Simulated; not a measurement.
# C2Li2Be2Pd5Ce, PBE: a self-consistent calculation at fixed positions

Program: an electronic-structure code (development build), plane waves with its own PAW datasets. The cell is a stack of two films. It was generated, and needn't be a real material.

## Input

Lengths are in Å, energies in eV and positions fractional. Keys for the starting density, mixing and convergence are left out.

```yaml
crystal:
  lattice:
    - [5.439306, 0.049758, -0.054648]
    - [-0.034324, -3.813914, -0.040995]
    - [-0.091194, 0.099171, 9.275677]
  atoms:
    - { symbol: C, position: [0.730196, 0.760435, 0.082233] }
    - { symbol: C, position: [0.178574, 0.24298, 0.238733] }
    - { symbol: Li, position: [0.305748, 0.749294, 0.079219] }
    - { symbol: Li, position: [0.601445, 0.243082, 0.239433] }
    - { symbol: Be, position: [0.955956, 0.2507, 0.082504] }
    - { symbol: Be, position: [0.952329, 0.754047, 0.240448] }
    - { symbol: Pd, position: [0.615635, 0.923136, 0.467805] }
    - { symbol: Pd, position: [0.11457, 0.927031, 0.662734] }
    - { symbol: Ce, position: [0.620514, 0.920042, 0.856114] }
    - { symbol: Pd, position: [0.859314, 0.417671, 0.561642] }
    - { symbol: Pd, position: [0.111095, 0.41597, 0.852714] }
    - { symbol: Pd, position: [0.352455, 0.424458, 0.561778] }
kpoints:
  mp_grid: { grid: [4, 5, 2], shift: [0.0, 0.0, 0.5] }
magnetization:
  spin_polarized: false
scf:
  occupations: { method: fermi_dirac }
  lower_state_search: "off"
hamiltonian:
  pseudopotentials: { kind: paw }
  xc: pbe
basis:
  ecutwfc: 420
```

## Result

- Free energy: -42531.5514 eV per cell, -3544.2960 eV per atom (its zero depends on the PAW datasets)
- Energy extrapolated to zero smearing: -42531.3590 eV per cell
- Valence electrons: 120
- k-points at the start of the run: 20
- Spin: not polarised

Electrons near each atom are the smooth valence density's integral over a sphere (radii in Å: C 1.06, Li 1.40, Be 1.31, Pd 1.40, Ce 1.40). The spheres may overlap, only waves up to 11 Å⁻¹ are summed, and the values aren't ionic charges.

| Atom | Electrons |
|---|---|
| C 1 | 3.59 |
| C 2 | 3.33 |
| Li 3 | 2.85 |
| Li 4 | 2.82 |
| Be 5 | 2.02 |
| Be 6 | 1.79 |
| Pd 7 | 17.38 |
| Pd 8 | 17.52 |
| Ce 9 | 9.35 |
| Pd 10 | 17.45 |
| Pd 11 | 17.28 |
| Pd 12 | 17.39 |

Long-wave Fourier components of the smooth valence density, as its integral over the cell times exp(-iG·r), in electrons:

| h k l | d, Å | Re | Im |
|---|---|---|---|
| 0 0 1 | 9.273 | -32.7 | 33.7 |
| 1 0 0 | 5.438 | 7.17 | -4.27 |
| 1 0 -1 | 4.733 | -5.48 | -21.7 |
| 1 0 1 | 4.650 | 21.4 | 10.5 |
| 0 0 2 | 4.636 | 19.0 | -13.1 |
| 0 1 0 | 3.813 | -5.38 | -4.34 |
| 1 0 -2 | 3.564 | -9.10 | 21.9 |
| 0 1 -1 | 3.554 | -1.64 | 9.99 |
| 0 1 1 | 3.500 | 2.27 | -2.74 |
| 1 0 2 | 3.493 | -21.4 | 7.65 |
| 1 -1 0 | 3.149 | -3.76 | 17.9 |
| 1 1 0 | 3.095 | -18.3 | 2.64 |
| 0 0 3 | 3.091 | -23.4 | 22.0 |
| 1 -1 1 | 2.988 | -1.88 | 3.68 |

This state isn't known to be the ground state.
